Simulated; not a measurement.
# Eu2Be4Ge4, PBE: a self-consistent calculation at fixed positions

Program: an electronic-structure code (development build), plane waves with its own PAW datasets. The cell is a known structure type with other elements put in, then strained and with its atoms displaced. It was generated, and needn't be a real material.

## Input

Lengths are in Å, energies in eV and positions fractional. Keys for the starting density, mixing and convergence are left out.

```yaml
crystal:
  lattice:
    - [3.542837, -0.017802, -0.034535]
    - [-1.786835, 3.176239, 0.000474]
    - [-0.146859, -0.08246, 15.390484]
  atoms:
    - { symbol: Eu, position: [0.057881, 0.944126, 0.499125] }
    - { symbol: Eu, position: [0.043596, 0.048647, 0.999077] }
    - { symbol: Be, position: [0.62634, 0.330432, 0.32831] }
    - { symbol: Be, position: [0.344853, 0.672132, 0.837846] }
    - { symbol: Be, position: [0.657384, 0.325042, 0.170776] }
    - { symbol: Be, position: [0.360871, 0.709202, 0.67002] }
    - { symbol: Ge, position: [0.379961, 0.667164, 0.388398] }
    - { symbol: Ge, position: [0.645507, 0.357515, 0.891734] }
    - { symbol: Ge, position: [0.336293, 0.678981, 0.104145] }
    - { symbol: Ge, position: [0.615106, 0.298987, 0.619085] }
kpoints:
  mp_grid: { grid: [6, 6, 2], shift: [0.0, 0.5, 0.0] }
magnetization:
  spin_polarized: false
scf:
  occupations: { method: fermi_dirac }
  lower_state_search: "off"
hamiltonian:
  pseudopotentials: { kind: paw }
  xc: pbe
basis:
  ecutwfc: 420
```

## Result

- Free energy: -35066.1454 eV per cell, -3506.6145 eV per atom (its zero depends on the PAW datasets)
- Energy extrapolated to zero smearing: -35065.4604 eV per cell
- Valence electrons: 98
- k-points at the start of the run: 36
- Spin: not polarised

Electrons near each atom are the smooth valence density's integral over a sphere (radii in Å: Eu 1.40, Be 1.31, Ge 1.40). The spheres may overlap, only waves up to 11 Å⁻¹ are summed, and the values aren't ionic charges.

| Atom | Electrons |
|---|---|
| Eu 1 | 15.15 |
| Eu 2 | 15.24 |
| Be 3 | 1.92 |
| Be 4 | 1.94 |
| Be 5 | 1.74 |
| Be 6 | 1.99 |
| Ge 7 | 13.34 |
| Ge 8 | 13.41 |
| Ge 9 | 13.32 |
| Ge 10 | 13.33 |

Long-wave Fourier components of the smooth valence density, as its integral over the cell times exp(-iG·r), in electrons:

| h k l | d, Å | Re | Im |
|---|---|---|---|
| 0 0 1 | 15.388 | 1.11 | 0.71 |
| 0 0 2 | 7.694 | 36.5 | 0.44 |
| 0 0 3 | 5.129 | 3.65 | -1.07 |
| 0 0 4 | 3.847 | -19.1 | 1.62 |
| 0 1 0 | 3.167 | -0.47 | 0.86 |
| 0 1 -1 | 3.109 | -22.6 | -5.03 |
| 1 -1 0 | 3.105 | 2.33 | -7.10 |
| 0 1 1 | 3.095 | 18.2 | -5.03 |
| 1 0 0 | 3.079 | -8.51 | -7.12 |
| 0 0 5 | 3.078 | -2.08 | -3.48 |
| 1 -1 -1 | 3.050 | -20.5 | 4.73 |
| 1 -1 1 | 3.037 | 22.3 | 5.65 |
| 1 0 -1 | 3.032 | 19.7 | 1.61 |
| 1 0 1 | 3.006 | -14.6 | -0.47 |

This state isn't known to be the ground state.
